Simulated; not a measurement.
# La2GeCuO6, a composed functional: a self-consistent calculation at fixed positions

Program: an electronic-structure code (development build), plane waves with its own PAW datasets. The cell is a known structure type with other elements put in, at an estimated volume. It was generated, and needn't be a real material.

## Input

Lengths are in Å, energies in eV and positions fractional. Keys for the starting density, mixing and convergence are left out.

```yaml
crystal:
  lattice:
    - [2.780086, 1.605082, 4.481595]
    - [-2.780086, 1.605082, 4.481595]
    - [0.0, -3.210164, 4.481595]
  atoms:
    - { symbol: La, position: [0.752, 0.752, 0.752] }
    - { symbol: Ge, position: [0.503, 0.503, 0.503] }
    - { symbol: Cu, position: [0.0, 0.0, 0.0] }
    - { symbol: O, position: [0.69, 0.255, 0.789] }
    - { symbol: O, position: [0.789, 0.69, 0.255] }
    - { symbol: O, position: [0.255, 0.789, 0.69] }
    - { symbol: O, position: [0.208, 0.324, 0.735] }
    - { symbol: O, position: [0.735, 0.208, 0.324] }
    - { symbol: O, position: [0.324, 0.735, 0.208] }
    - { symbol: La, position: [0.248, 0.248, 0.248] }
kpoints:
  mp_grid: { grid: [2, 2, 2], shift: [0, 0, 0] }
magnetization:
  spin_polarized: false
scf:
  occupations: { method: fermi_dirac, width: 0.0433 }
hamiltonian:
  pseudopotentials: { kind: paw }
  xc:
    exchange: pbe
    correlation: pbe
    exx: [{ coeff: 0.31, omega: 0.788 }, { coeff: 0.041 }]
basis:
  ecutwfc: 420
```

## Result

The hybrid ran on the mesh above. Its free energy and density were then corrected to a 4×4×4 mesh, by adding the change that a PBE run showed between the two meshes.

- Free energy: -26840.1480 eV per cell, -2684.0148 eV per atom (its zero depends on the PAW datasets)
- Valence electrons: 91
- k-points at the start of the run: 4
- Spin: not polarised

Electrons near each atom are the smooth valence density's integral over a sphere (radii in Å: La 1.40, Ge 1.40, Cu 1.40, O 0.95). The spheres may overlap, only waves up to 11 Å⁻¹ are summed, and the values aren't ionic charges.

| Atom | Electrons |
|---|---|
| La 1 | 8.09 |
| Ge 2 | 14.75 |
| Cu 3 | 18.83 |
| O 4 | 5.76 |
| O 5 | 5.76 |
| O 6 | 5.76 |
| O 7 | 5.75 |
| O 8 | 5.75 |
| O 9 | 5.75 |
| La 10 | 8.05 |

Long-wave Fourier components of the smooth valence density, as its integral over the cell times exp(-iG·r), in electrons:

| h k l | d, Å | Re | Im |
|---|---|---|---|
| 0 0 1 | 4.533 | 3.05 | 0.42 |
| 0 1 0 | 4.533 | 3.05 | 0.42 |
| 1 0 0 | 4.533 | 3.05 | 0.42 |
| 1 1 1 | 4.482 | 1.41 | 0.61 |
| 1 1 0 | 3.915 | 24.5 | 0.23 |
| 0 1 1 | 3.915 | 24.5 | 0.23 |
| 1 0 1 | 3.915 | 24.5 | 0.23 |
| 0 1 -1 | 2.780 | 20.7 | 0.75 |
| 1 0 -1 | 2.780 | 20.7 | -0.75 |
| 1 -1 0 | 2.780 | 20.7 | 0.75 |
| 1 1 2 | 2.756 | 22.5 | -0.15 |
| 1 2 1 | 2.756 | 22.5 | -0.15 |
| 2 1 1 | 2.756 | 22.5 | -0.15 |
| 1 1 -1 | 2.370 | 5.68 | -0.48 |

This state isn't known to be the ground state.
